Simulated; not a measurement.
# SrAs, PBE: a self-consistent calculation at fixed positions

Program: an electronic-structure code (development build), plane waves with its own PAW datasets. The cell is a known structure type with other elements put in, then strained and with its atoms displaced. It was generated, and needn't be a real material.

## Input

Lengths are in Å, energies in eV and positions fractional. Keys for the starting density, mixing and convergence are left out.

```yaml
crystal:
  lattice:
    - [0.094239, 2.834822, 3.019971]
    - [3.179401, -0.033743, 3.147953]
    - [3.180862, 2.964265, -0.035204]
  atoms:
    - { symbol: Sr, position: [0.411852, 0.509195, 0.570323] }
    - { symbol: As, position: [0.983772, 0.124953, 0.959278] }
kpoints:
  mp_grid: { grid: [5, 5, 5], shift: [0.5, 0.5, 0.5] }
magnetization:
  spin_polarized: false
scf:
  occupations: { method: fermi_dirac }
  lower_state_search: "off"
hamiltonian:
  pseudopotentials: { kind: paw }
  xc: pbe
basis:
  ecutwfc: 420
```

## Result

- Free energy: -8400.8232 eV per cell, -4200.4116 eV per atom (its zero depends on the PAW datasets)
- Energy extrapolated to zero smearing: -8400.7737 eV per cell
- Valence electrons: 25
- k-points at the start of the run: 63
- Spin: not polarised

Electrons near each atom are the smooth valence density's integral over a sphere (radii in Å: Sr 1.40, As 1.40). The spheres may overlap, only waves up to 11 Å⁻¹ are summed, and the values aren't ionic charges.

| Atom | Electrons |
|---|---|
| Sr 1 | 8.23 |
| As 2 | 14.11 |

Long-wave Fourier components of the smooth valence density, as the integral over the cell of the density times exp(-iG·r), in electrons:

| h k l | d, Å | Re | Im |
|---|---|---|---|
| 0 0 1 | 3.585 | 5.80 | 5.25 |
| 0 1 0 | 3.576 | 2.35 | -7.62 |
| 1 1 1 | 3.520 | 4.62 | -4.91 |
| 1 0 0 | 3.381 | 6.32 | -1.69 |
| 0 1 1 | 3.131 | 13.2 | -7.58 |
| 1 1 0 | 3.097 | 12.2 | -4.32 |
| 1 0 1 | 2.912 | 13.7 | 3.98 |
| 1 2 1 | 2.237 | 5.73 | -7.45 |
| 0 1 -1 | 2.182 | 6.50 | -5.63 |
| 1 0 -1 | 2.168 | 9.15 | 1.14 |
| 1 1 2 | 2.168 | 10.1 | -2.35 |
| 1 -1 0 | 2.098 | 6.84 | 7.30 |
| 2 1 1 | 2.066 | 9.02 | -0.93 |
| 1 2 0 | 1.899 | -1.22 | -7.55 |

This state isn't known to be the ground state.
